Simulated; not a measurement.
# F6HgSn, a composed functional: a self-consistent calculation at fixed positions

Program: an electronic-structure code (development build), plane waves with its own PAW datasets. The cell is a known structure type with other elements put in, at an estimated volume. It was generated, and needn't be a real material.

## Input

Lengths are in Å, energies in eV and positions fractional. Keys for the starting density, mixing and convergence are left out.

```yaml
crystal:
  lattice:
    - [5.430863, 0.0, 0.0]
    - [-2.715432, 4.703269, 0.0]
    - [0.0, -3.13551, 4.877997]
  atoms:
    - { symbol: F, position: [0.421, 0.23, 0.249] }
    - { symbol: F, position: [0.019, 0.44, 0.249] }
    - { symbol: F, position: [0.809, 0.828, 0.249] }
    - { symbol: F, position: [0.579, 0.77, 0.751] }
    - { symbol: F, position: [0.981, 0.56, 0.751] }
    - { symbol: F, position: [0.191, 0.172, 0.751] }
    - { symbol: Hg, position: [0.5, 0.0, 0.5] }
    - { symbol: Sn, position: [0.0, 0.0, 0.0] }
kpoints:
  mp_grid: { grid: [4, 5, 4], shift: [0.0, 0.0, 0.0] }
magnetization:
  spin_polarized: false
scf:
  occupations: { method: fermi_dirac }
  lower_state_search: "off"
hamiltonian:
  pseudopotentials: { kind: paw }
  xc: { exchange: r2scan, correlation: pbe }
basis:
  ecutwfc: 500
```

## Result

- Free energy: -24722.9135 eV per cell, -3090.3642 eV per atom (its zero depends on the PAW datasets)
- Energy extrapolated to zero smearing: -24722.9135 eV per cell
- Valence electrons: 76
- k-points at the start of the run: 42
- Spin: not polarised

Electrons near each atom are the smooth valence density's integral over a sphere (radii in Å: F 0.96, Hg 1.40, Sn 1.40). The spheres may overlap, only waves up to 11 Å⁻¹ are summed, and the values aren't ionic charges.

| Atom | Electrons |
|---|---|
| F 1 | 6.69 |
| F 2 | 6.70 |
| F 3 | 6.69 |
| F 4 | 6.69 |
| F 5 | 6.70 |
| F 6 | 6.69 |
| Hg 7 | 18.08 |
| Sn 8 | 12.20 |

Long-wave Fourier components of the smooth valence density, as its integral over the cell times exp(-iG·r), in electrons:

| h k l | d, Å | Re | Im |
|---|---|---|---|
| 0 0 1 | 4.878 | -5.35 | 0.00 |
| 0 1 -1 | 4.478 | 0.59 | 0.00 |
| 1 0 0 | 4.478 | 0.59 | 0.00 |
| 1 -1 0 | 4.478 | 0.59 | 0.00 |
| 0 1 0 | 3.956 | 20.2 | 0.00 |
| 1 -1 1 | 3.956 | 20.2 | 0.00 |
| 1 0 -1 | 3.956 | 20.2 | 0.00 |
| 0 1 -2 | 2.888 | 23.5 | 0.00 |
| 1 0 1 | 2.888 | 23.5 | 0.00 |
| 1 -1 -1 | 2.888 | 23.5 | 0.00 |
| 1 1 -1 | 2.715 | 5.07 | 0.00 |
| 1 -2 1 | 2.715 | 5.07 | 0.00 |
| 2 -1 0 | 2.715 | 5.07 | 0.00 |
| 0 1 1 | 2.485 | -8.47 | 0.00 |

This state isn't known to be the ground state.
